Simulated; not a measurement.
# Tl3Lu, HSE06: a self-consistent calculation at fixed positions

Program: an electronic-structure code (development build), plane waves with its own PAW datasets. The cell is a known structure type with other elements put in, at an estimated volume. It was generated, and needn't be a real material.

## Input

Lengths are in Å, energies in eV and positions fractional. Keys for the starting density, mixing and convergence are left out.

```yaml
crystal:
  lattice:
    - [4.64167, 0.0, 0.0]
    - [0.0, 4.64167, 0.0]
    - [0.0, 0.0, 4.64167]
  atoms:
    - { symbol: Tl, position: [0.0, 0.5, 0.5] }
    - { symbol: Tl, position: [0.5, 0.0, 0.5] }
    - { symbol: Tl, position: [0.5, 0.5, 0.0] }
    - { symbol: Lu, position: [0.0, 0.0, 0.0] }
kpoints:
  mp_grid: { grid: [2, 2, 2], shift: [0, 0, 0] }
magnetization:
  spin_polarized: false
scf:
  occupations: { method: fermi_dirac }
hamiltonian:
  pseudopotentials: { kind: paw }
  xc: hse06
basis:
  ecutwfc: 420
```

## Result

The hybrid ran on the mesh above. Its free energy and density were then corrected to a 4×4×4 mesh, by adding the change that a PBE run showed between the two meshes.

- Free energy: -49075.9113 eV per cell, -12268.9778 eV per atom (its zero depends on the PAW datasets)
- Valence electrons: 64
- k-points at the start of the run: 4
- Spin: not polarised

Electrons near each atom are the smooth valence density's integral over a sphere (radii in Å: Tl 1.40, Lu 1.40). The spheres may overlap, only waves up to 11 Å⁻¹ are summed, and the values aren't ionic charges.

| Atom | Electrons |
|---|---|
| Tl 1 | 11.36 |
| Tl 2 | 11.36 |
| Tl 3 | 11.36 |
| Lu 4 | 22.77 |

Long-wave Fourier components of the smooth valence density, as its integral over the cell times exp(-iG·r), in electrons:

| h k l | d, Å | Re | Im |
|---|---|---|---|
| 0 0 1 | 4.642 | 11.0 | 0.00 |
| 0 1 0 | 4.642 | 11.0 | 0.00 |
| 1 0 0 | 4.642 | 11.0 | 0.00 |
| 0 1 1 | 3.282 | 10.3 | 0.00 |
| 0 1 -1 | 3.282 | 10.3 | 0.00 |
| 1 0 1 | 3.282 | 10.3 | 0.00 |
| 1 0 -1 | 3.282 | 10.3 | 0.00 |
| 1 1 0 | 3.282 | 10.3 | 0.00 |
| 1 -1 0 | 3.282 | 10.3 | 0.00 |
| 1 1 1 | 2.680 | 34.1 | 0.00 |
| 1 1 -1 | 2.680 | 34.1 | 0.00 |
| 1 -1 1 | 2.680 | 34.1 | 0.00 |
| 1 -1 -1 | 2.680 | 34.1 | 0.00 |
| 0 0 2 | 2.321 | 29.1 | 0.00 |

This state isn't known to be the ground state.
